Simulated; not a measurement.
# AuLi2O2, PBE0 with spin-orbit coupling: a self-consistent calculation at fixed positions

Program: an electronic-structure code (development build), plane waves with its own PAW datasets. The cell is a known structure type with other elements put in, then strained and with its atoms displaced. It was generated, and needn't be a real material.

## Input

Lengths are in Å, energies in eV and positions fractional. Keys for the starting density, mixing and convergence are left out.

```yaml
crystal:
  lattice:
    - [-0.013785, 2.921461, -0.10202]
    - [4.002643, -0.01733, -0.103064]
    - [2.123314, 1.612451, -4.636335]
  atoms:
    - { symbol: Au, position: [0.921829, 0.986781, 0.031033] }
    - { symbol: Li, position: [0.278179, 0.289439, 0.467884] }
    - { symbol: Li, position: [0.792481, 0.713999, 0.528778] }
    - { symbol: O, position: [0.636965, 0.125832, 0.709673] }
    - { symbol: O, position: [0.349846, 0.789603, 0.27497] }
kpoints:
  mp_grid: { grid: [4, 3, 2], shift: [0, 0, 0] }
magnetization:
  noncollinear: true
  spin_orbit: true
scf:
  occupations: { method: fermi_dirac }
hamiltonian:
  pseudopotentials: { kind: paw_fr }
  xc: pbe0
basis:
  ecutwfc: 420
```

## Result

The hybrid ran on the mesh above. Its free energy and density were then corrected to a 7×5×4 mesh, by adding the change that a PBE run showed between the two meshes.

- Free energy: -14703.2443 eV per cell, -2940.6489 eV per atom (its zero depends on the PAW datasets)
- Valence electrons: 37
- k-points at the start of the run: 14
- Spin: spinor wavefunctions, with every site's spin moment under 0.01 μB

Electrons near each atom are the smooth valence density's integral over a sphere (radii in Å: Au 1.40, Li 1.40, O 0.95). The spheres may overlap, only waves up to 11 Å⁻¹ are summed, and the values aren't ionic charges.

| Atom | Electrons |
|---|---|
| Au 1 | 19.03 |
| Li 2 | 4.42 |
| Li 3 | 4.24 |
| O 4 | 5.79 |
| O 5 | 6.13 |

Long-wave Fourier components of the smooth valence density, as its integral over the cell times exp(-iG·r), in electrons:

| h k l | d, Å | Re | Im |
|---|---|---|---|
| 0 0 1 | 4.521 | 8.02 | -3.04 |
| 0 1 1 | 3.733 | 21.0 | 0.86 |
| 0 1 0 | 3.585 | 17.0 | 2.32 |
| 1 0 1 | 2.834 | 4.24 | 2.84 |
| 1 0 0 | 2.720 | 4.46 | 4.81 |
| 0 1 2 | 2.472 | 3.59 | -5.15 |
| 1 -1 0 | 2.369 | 4.23 | 4.62 |
| 0 1 -1 | 2.346 | 3.05 | 0.91 |
| 1 1 1 | 2.342 | 4.79 | -0.01 |
| 0 0 2 | 2.260 | 4.53 | -3.82 |
| 1 0 2 | 2.174 | 15.4 | 1.38 |
| 1 1 2 | 2.160 | 4.98 | 2.21 |
| 1 -1 1 | 2.120 | 7.23 | 1.80 |
| 1 -1 -1 | 2.077 | 3.63 | 4.87 |

A later search on this cell and these settings reached a lower state, so the state above isn't the ground state.
